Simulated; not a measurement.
# Lu6P2Cd, PBE: a self-consistent calculation at fixed positions

Program: an electronic-structure code (development build), plane waves with its own PAW datasets. The cell is a known structure type with other elements put in, at an estimated volume. It was generated, and needn't be a real material.

## Input

Lengths are in Å, energies in eV and positions fractional. Keys for the starting density, mixing and convergence are left out.

```yaml
crystal:
  lattice:
    - [7.803099, 0.0, 0.0]
    - [-3.90155, 6.757684, 0.0]
    - [0.0, 0.0, 4.019391]
  atoms:
    - { symbol: Lu, position: [0.608, 0.0, 0.5] }
    - { symbol: Lu, position: [0.392, 0.392, 0.5] }
    - { symbol: Lu, position: [0.0, 0.608, 0.5] }
    - { symbol: P, position: [0.3333, 0.6667, 0.0] }
    - { symbol: P, position: [0.6667, 0.3333, 0.0] }
    - { symbol: Lu, position: [0.236, 0.0, 0.0] }
    - { symbol: Lu, position: [0.764, 0.764, 0.0] }
    - { symbol: Lu, position: [0.0, 0.236, 0.0] }
    - { symbol: Cd, position: [0.0, 0.0, 0.5] }
kpoints:
  mp_grid: { grid: [3, 3, 5], shift: [0.0, 0.0, 0.5] }
magnetization:
  spin_polarized: false
scf:
  occupations: { method: fermi_dirac, width: 0.0674 }
  lower_state_search: "off"
hamiltonian:
  pseudopotentials: { kind: paw }
  xc: pbe
basis:
  ecutwfc: 420
```

## Result

- Free energy: -98163.4617 eV per cell, -10907.0513 eV per atom (its zero depends on the PAW datasets)
- Energy extrapolated to zero smearing: -98163.3508 eV per cell
- Valence electrons: 180
- k-points at the start of the run: 12
- Spin: not polarised

Electrons near each atom are the smooth valence density's integral over a sphere (radii in Å: Lu 1.40, P 1.39, Cd 1.40). The spheres may overlap, only waves up to 11 Å⁻¹ are summed, and the values aren't ionic charges.

| Atom | Electrons |
|---|---|
| Lu 1 | 22.79 |
| Lu 2 | 22.79 |
| Lu 3 | 22.79 |
| P 4 | 4.36 |
| P 5 | 4.36 |
| Lu 6 | 23.04 |
| Lu 7 | 23.04 |
| Lu 8 | 23.04 |
| Cd 9 | 19.39 |

Long-wave Fourier components of the smooth valence density, as its integral over the cell times exp(-iG·r), in electrons:

| h k l | d, Å | Re | Im |
|---|---|---|---|
| 1 0 0 | 6.758 | 28.4 | 0.00 |
| 0 1 0 | 6.758 | 28.4 | 0.00 |
| 1 -1 0 | 6.758 | 28.4 | 0.00 |
| 0 0 1 | 4.019 | -9.82 | 0.00 |
| 1 1 0 | 3.902 | -20.8 | 8.11 |
| 2 -1 0 | 3.902 | -20.8 | -8.11 |
| 1 -2 0 | 3.902 | -20.8 | 8.11 |
| 0 1 1 | 3.454 | 15.1 | 0.00 |
| 0 1 -1 | 3.454 | 15.1 | 0.00 |
| 1 0 1 | 3.454 | 15.1 | 0.00 |
| 1 0 -1 | 3.454 | 15.1 | 0.00 |
| 1 -1 1 | 3.454 | 15.1 | 0.00 |
| 1 -1 -1 | 3.454 | 15.1 | 0.00 |
| 2 0 0 | 3.379 | 20.5 | 0.00 |

This state isn't known to be the ground state.
